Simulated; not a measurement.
# Tl2Rh2Y, PBE: a self-consistent calculation at fixed positions

Program: an electronic-structure code (development build), plane waves with its own PAW datasets. The cell is a known structure type with other elements put in, at an estimated volume. It was generated, and needn't be a real material.

## Input

Lengths are in Å, energies in eV and positions fractional. Keys for the starting density, mixing and convergence are left out.

```yaml
crystal:
  lattice:
    - [0.0, 4.44944719, 0.0]
    - [4.44944719, 0.0, 0.0]
    - [2.22472359, 2.22472359, -5.55370507]
  atoms:
    - { symbol: Tl, position: [0.38, 0.38, 0.24] }
    - { symbol: Tl, position: [0.62, 0.62, 0.76] }
    - { symbol: Rh, position: [0.75, 0.25, 0.5], spin: 1, spin_axis: [0.34854, 0.34854, -0.87008] }
    - { symbol: Rh, position: [0.25, 0.75, 0.5], spin: -1, spin_axis: [0.34854, 0.34854, -0.87008] }
    - { symbol: "Y", position: [0.0, 0.0, 0.0] }
kpoints:
  mp_grid: { grid: [4, 4, 3], shift: [0.5, 0.5, 0.5] }
magnetization:
  noncollinear: true
  spin_orbit: false
scf:
  occupations: { method: fermi_dirac, width: 0.0108 }
hamiltonian:
  pseudopotentials: { kind: paw }
  xc: pbe
basis:
  ecutwfc: 420
```

## Result

- Free energy: -39542.8189 eV per cell, -7908.5638 eV per atom (its zero depends on the PAW datasets)
- Energy extrapolated to zero smearing: -39542.8178 eV per cell
- Valence electrons: 71
- k-points at the start of the run: 16
- Spin: spinor wavefunctions, with every site's spin moment under 0.01 μB

Electrons near each atom are the smooth valence density's integral over a sphere (radii in Å: Tl 1.40, Rh 1.40, Y 1.40). The spheres may overlap, only waves up to 11 Å⁻¹ are summed, and the values aren't ionic charges.

| Atom | Electrons |
|---|---|
| Tl 1 | 11.63 |
| Tl 2 | 11.63 |
| Rh 3 | 16.19 |
| Rh 4 | 16.19 |
| Y 5 | 8.65 |

Long-wave Fourier components of the smooth valence density, as its integral over the cell times exp(-iG·r), in electrons:

| h k l | d, Å | Re | Im |
|---|---|---|---|
| 0 0 1 | 5.554 | -19.9 | 0.00 |
| 0 1 0 | 4.130 | -6.27 | 0.00 |
| 0 1 1 | 4.130 | -6.27 | 0.00 |
| 1 0 0 | 4.130 | -6.27 | 0.00 |
| 1 0 1 | 4.130 | -6.27 | 0.00 |
| 1 1 1 | 3.146 | -2.36 | 0.00 |
| 1 -1 0 | 3.146 | -2.35 | 0.00 |
| 0 1 2 | 2.846 | 13.0 | 0.00 |
| 0 1 -1 | 2.846 | 13.0 | 0.00 |
| 1 0 2 | 2.846 | 13.0 | 0.00 |
| 1 0 -1 | 2.846 | 13.0 | 0.00 |
| 0 0 2 | 2.777 | 12.0 | 0.00 |
| 1 1 0 | 2.737 | 25.1 | 0.00 |
| 1 1 2 | 2.737 | 25.1 | 0.00 |

This state isn't known to be the ground state.
